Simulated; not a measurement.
# Tl6Y2, r2SCAN: a self-consistent calculation at fixed positions

Program: an electronic-structure code (development build), plane waves with its own PAW datasets. The cell is strained, with displaced atoms. It was generated, and needn't be a real material.

## Input

Lengths are in Å, energies in eV and positions fractional. Keys for the starting density, mixing and convergence are left out.

```yaml
crystal:
  lattice:
    - [4.624274, -0.058076, -4.632095]
    - [-0.069105, 4.686672, -0.011029]
    - [4.581086, -0.080134, 4.588907]
  atoms:
    - { symbol: Tl, position: [0.245918, 0.499148, 0.735489] }
    - { symbol: Tl, position: [0.747364, 0.494017, 0.246117] }
    - { symbol: Tl, position: [0.998961, 0.993163, 0.5019] }
    - { symbol: Tl, position: [0.498769, 0.017089, 0.998452] }
    - { symbol: Tl, position: [0.245761, 0.482825, 0.245687] }
    - { symbol: Tl, position: [0.75144, 0.507809, 0.745954] }
    - { symbol: "Y", position: [0.007968, 0.001809, 0.991592] }
    - { symbol: "Y", position: [0.489491, 0.997392, 0.501926] }
kpoints:
  mp_grid: { grid: [3, 4, 3], shift: [0.0, 0.0, 0.5] }
magnetization:
  spin_polarized: false
scf:
  occupations: { method: fermi_dirac, width: 0.021 }
  lower_state_search: "off"
hamiltonian:
  pseudopotentials: { kind: paw }
  xc: r2scan
basis:
  ecutwfc: 500
```

## Result

- Free energy: -76473.2157 eV per cell, -9559.1520 eV per atom (its zero depends on the PAW datasets)
- Energy extrapolated to zero smearing: -76473.2142 eV per cell
- Valence electrons: 100
- k-points at the start of the run: 19
- Spin: not polarised

Electrons near each atom are the smooth valence density's integral over a sphere (radii in Å: Tl 1.40, Y 1.40). The spheres may overlap, only waves up to 11 Å⁻¹ are summed, and the values aren't ionic charges.

| Atom | Electrons |
|---|---|
| Tl 1 | 11.41 |
| Tl 2 | 11.38 |
| Tl 3 | 11.41 |
| Tl 4 | 11.40 |
| Tl 5 | 11.40 |
| Tl 6 | 11.39 |
| Y 7 | 8.84 |
| Y 8 | 8.84 |

Long-wave Fourier components of the smooth valence density, as the integral over the cell of the density times exp(-iG·r), in electrons:

| h k l | d, Å | Re | Im |
|---|---|---|---|
| 1 0 0 | 6.545 | 0.51 | -1.07 |
| 0 0 1 | 6.483 | -0.73 | 0.79 |
| 0 1 0 | 4.685 | -4.16 | -1.58 |
| 1 0 -1 | 4.610 | -4.21 | 0.03 |
| 1 0 1 | 4.601 | -4.23 | 1.16 |
| 0 1 -1 | 3.842 | 2.14 | -2.13 |
| 1 -1 0 | 3.842 | 0.75 | -1.92 |
| 1 1 0 | 3.778 | -1.40 | 0.26 |
| 0 1 1 | 3.754 | -1.10 | -0.89 |
| 1 -1 1 | 3.333 | -3.78 | -1.07 |
| 1 1 -1 | 3.294 | -3.83 | -0.17 |
| 1 -1 -1 | 3.278 | -3.87 | -0.94 |
| 2 0 0 | 3.272 | -3.95 | -0.51 |
| 0 0 2 | 3.241 | -3.72 | -2.09 |

This state isn't known to be the ground state.
